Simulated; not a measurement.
# ThPd2Ge2, PBE: a self-consistent calculation at fixed positions

Program: an electronic-structure code (development build), plane waves with its own PAW datasets. The cell matches entry 1539345 of the Crystallography Open Database, at 0.981 times its volume per atom.

## Input

Lengths are in Å, energies in eV and positions fractional. Keys for the starting density, mixing and convergence are left out.

```yaml
crystal:
  lattice:
    - [0.0, 4.266977, 0.0]
    - [4.266977, 0.0, 0.0]
    - [2.133489, 2.133489, -5.019038]
  atoms:
    - { symbol: Th, position: [0.0, 0.0, 0.0] }
    - { symbol: Pd, position: [0.75, 0.25, 0.5] }
    - { symbol: Pd, position: [0.25, 0.75, 0.5] }
    - { symbol: Ge, position: [0.375, 0.375, 0.25] }
    - { symbol: Ge, position: [0.625, 0.625, 0.75] }
kpoints:
  mp_grid: { grid: [5, 5, 4], shift: [0.5, 0.5, 0.0] }
magnetization:
  spin_polarized: false
scf:
  occupations: { method: gaussian, width: 0.0256 }
  lower_state_search: "off"
hamiltonian:
  pseudopotentials: { kind: paw }
  xc: pbe
basis:
  ecutwfc: 420
```

## Result

- Free energy: -35773.2570 eV per cell, -7154.6514 eV per atom (its zero depends on the PAW datasets)
- Energy extrapolated to zero smearing: -35773.2570 eV per cell
- Valence electrons: 76
- k-points at the start of the run: 33
- Spin: not polarised

Electrons near each atom are the smooth valence density's integral over a sphere (radii in Å: Th 1.40, Pd 1.40, Ge 1.40). The spheres may overlap, only waves up to 11 Å⁻¹ are summed, and the values aren't ionic charges.

| Atom | Electrons |
|---|---|
| Th 1 | 8.47 |
| Pd 2 | 17.63 |
| Pd 3 | 17.63 |
| Ge 4 | 13.38 |
| Ge 5 | 13.38 |

Long-wave Fourier components of the smooth valence density, as its integral over the cell times exp(-iG·r), in electrons:

| h k l | d, Å | Re | Im |
|---|---|---|---|
| 0 0 1 | 5.019 | -22.8 | 0.00 |
| 0 1 0 | 3.927 | -9.73 | 0.00 |
| 0 1 1 | 3.927 | -9.73 | 0.00 |
| 1 0 0 | 3.927 | -9.73 | 0.00 |
| 1 0 1 | 3.927 | -9.73 | 0.00 |
| 1 1 1 | 3.017 | -0.29 | 0.00 |
| 1 -1 0 | 3.017 | -0.28 | 0.00 |
| 0 1 2 | 2.633 | 15.4 | 0.00 |
| 0 1 -1 | 2.633 | 15.4 | 0.00 |
| 1 0 2 | 2.633 | 15.4 | 0.00 |
| 1 0 -1 | 2.633 | 15.4 | 0.00 |
| 1 1 0 | 2.586 | 23.0 | 0.00 |
| 1 1 2 | 2.586 | 23.0 | 0.00 |
| 1 -1 1 | 2.586 | 23.0 | 0.00 |

This state isn't known to be the ground state.
